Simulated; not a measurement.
# Nd2Pd2P2, PBE: a self-consistent calculation at fixed positions

Program: an electronic-structure code (development build), plane waves with its own PAW datasets. The cell is strained, with displaced atoms. It was generated, and needn't be a real material.

## Input

Lengths are in Å, energies in eV and positions fractional. Keys for the starting density, mixing and convergence are left out.

```yaml
crystal:
  lattice:
    - [2.098072, 3.712316, 0.009921]
    - [-2.11302, 3.720946, 0.012464]
    - [-0.004628, 0.023516, 7.734853]
  atoms:
    - { symbol: Nd, position: [0.009319, 0.995569, 0.513057], spin: 3.0 }
    - { symbol: Nd, position: [0.007973, 0.970368, 0.014466], spin: 3.0 }
    - { symbol: Pd, position: [0.679458, 0.663907, 0.73585], spin: 1.0 }
    - { symbol: Pd, position: [0.311015, 0.342617, 0.25127], spin: 1.0 }
    - { symbol: P, position: [0.29606, 0.362495, 0.748551] }
    - { symbol: P, position: [0.671891, 0.662958, 0.261204] }
kpoints:
  mp_grid: { grid: [5, 5, 3], shift: [0.5, 0.0, 0.0] }
magnetization:
  spin_polarized: true
scf:
  occupations: { method: fermi_dirac }
hamiltonian:
  pseudopotentials: { kind: paw }
  xc: pbe
basis:
  ecutwfc: 420
```

## Result

- Free energy: -30126.1780 eV per cell, -5021.0297 eV per atom (its zero depends on the PAW datasets)
- Energy extrapolated to zero smearing: -30126.1003 eV per cell
- Valence electrons: 74
- k-points at the start of the run: 38
- Spin: collinear
- Total spin moment of the cell: about 6.3 μB

Electrons near each atom are the smooth valence density's integral over a sphere (radii in Å: Nd 1.40, Pd 1.40, P 1.39). The spheres may overlap, only waves up to 11 Å⁻¹ are summed, and the values aren't ionic charges. The spin moments are the program's own, from other spheres that don't overlap.

| Atom | Electrons | Spin moment, μB |
|---|---|---|
| Nd 1 | 11.57 | 3.13 |
| Nd 2 | 11.53 | 3.17 |
| Pd 3 | 17.55 | -0.05 |
| Pd 4 | 17.52 | -0.05 |
| P 5 | 4.78 | -0.04 |
| P 6 | 4.73 | -0.04 |

Long-wave Fourier components of the smooth valence density, as its integral over the cell times exp(-iG·r), in electrons:

| h k l | d, Å | Re | Im |
|---|---|---|---|
| 0 0 1 | 7.735 | -1.99 | -0.16 |
| 0 0 2 | 3.867 | -15.8 | -4.86 |
| 1 1 0 | 3.717 | -1.47 | 0.68 |
| 0 1 0 | 3.670 | -1.11 | 2.30 |
| 1 0 0 | 3.658 | 3.61 | -1.42 |
| 1 1 1 | 3.358 | 17.8 | 2.31 |
| 1 1 -1 | 3.342 | -16.4 | 2.14 |
| 0 1 1 | 3.321 | -16.9 | 0.28 |
| 0 1 -1 | 3.311 | 18.1 | 0.05 |
| 1 0 1 | 3.309 | -18.3 | -1.30 |
| 1 0 -1 | 3.304 | 19.4 | -0.66 |
| 1 1 2 | 2.688 | 22.9 | -0.51 |
| 1 1 -2 | 2.672 | 25.5 | 1.63 |
| 0 1 2 | 2.668 | 25.3 | -0.17 |

This state isn't known to be the ground state. An open f shell has many self-consistent states, and a run often ends in a higher one.
